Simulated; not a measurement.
# Sn2CuTe4, a composed functional: a self-consistent calculation at fixed positions

Program: an electronic-structure code (development build), plane waves with its own PAW datasets. The cell is a known structure type with other elements put in, at an estimated volume. It was generated, and needn't be a real material.

## Input

Lengths are in Å, energies in eV and positions fractional. Keys for the starting density, mixing and convergence are left out.

```yaml
crystal:
  lattice:
    - [0.0, 6.123864, 0.0]
    - [6.123864, 0.0, 0.0]
    - [3.061932, 3.061932, -6.122874]
  atoms:
    - { symbol: Sn, position: [0.75, 0.25, 0.5] }
    - { symbol: Cu, position: [0.0, 0.0, 0.0] }
    - { symbol: Te, position: [0.365, 0.405, 0.73] }
    - { symbol: Te, position: [0.595, 0.095, 0.27] }
    - { symbol: Te, position: [0.905, 0.865, 0.73] }
    - { symbol: Te, position: [0.135, 0.635, 0.27] }
    - { symbol: Sn, position: [0.5, 0.5, 0.0] }
kpoints:
  mp_grid: { grid: [4, 4, 3], shift: [0.5, 0.5, 0.0] }
magnetization:
  spin_polarized: false
scf:
  occupations: { method: fermi_dirac }
  lower_state_search: "off"
hamiltonian:
  pseudopotentials: { kind: paw }
  xc: { exchange: { slater: 0.84, pbe: 0.16 }, correlation: pbesol }
basis:
  ecutwfc: 420
```

## Result

- Free energy: -45520.4534 eV per cell, -6502.9219 eV per atom (its zero depends on the PAW datasets)
- Energy extrapolated to zero smearing: -45520.3935 eV per cell
- Valence electrons: 111
- k-points at the start of the run: 24
- Spin: not polarised

Electrons near each atom are the smooth valence density's integral over a sphere (radii in Å: Sn 1.40, Cu 1.40, Te 1.40). The spheres may overlap, only waves up to 11 Å⁻¹ are summed, and the values aren't ionic charges.

| Atom | Electrons |
|---|---|
| Sn 1 | 12.33 |
| Cu 2 | 18.25 |
| Te 3 | 14.12 |
| Te 4 | 14.12 |
| Te 5 | 14.12 |
| Te 6 | 14.12 |
| Sn 7 | 12.35 |

Long-wave Fourier components of the smooth valence density, as its integral over the cell times exp(-iG·r), in electrons:

| h k l | d, Å | Re | Im |
|---|---|---|---|
| 0 0 1 | 6.123 | 10.8 | 0.00 |
| 0 1 0 | 5.477 | 5.92 | -6.44 |
| 0 1 1 | 5.477 | 5.92 | 6.44 |
| 1 0 0 | 5.477 | 5.92 | 6.44 |
| 1 0 1 | 5.477 | 5.92 | -6.44 |
| 1 1 1 | 4.330 | 15.7 | 0.00 |
| 1 -1 0 | 4.330 | 15.7 | 0.00 |
| 1 1 0 | 3.535 | 34.0 | 41.6 |
| 1 1 2 | 3.535 | 34.0 | -41.6 |
| 1 -1 1 | 3.535 | 34.0 | 41.6 |
| 1 -1 -1 | 3.535 | 34.0 | -41.6 |
| 0 1 2 | 3.397 | 6.44 | -11.7 |
| 0 1 -1 | 3.397 | 6.44 | 11.7 |
| 1 0 2 | 3.397 | 6.44 | 11.7 |

This state isn't known to be the ground state.
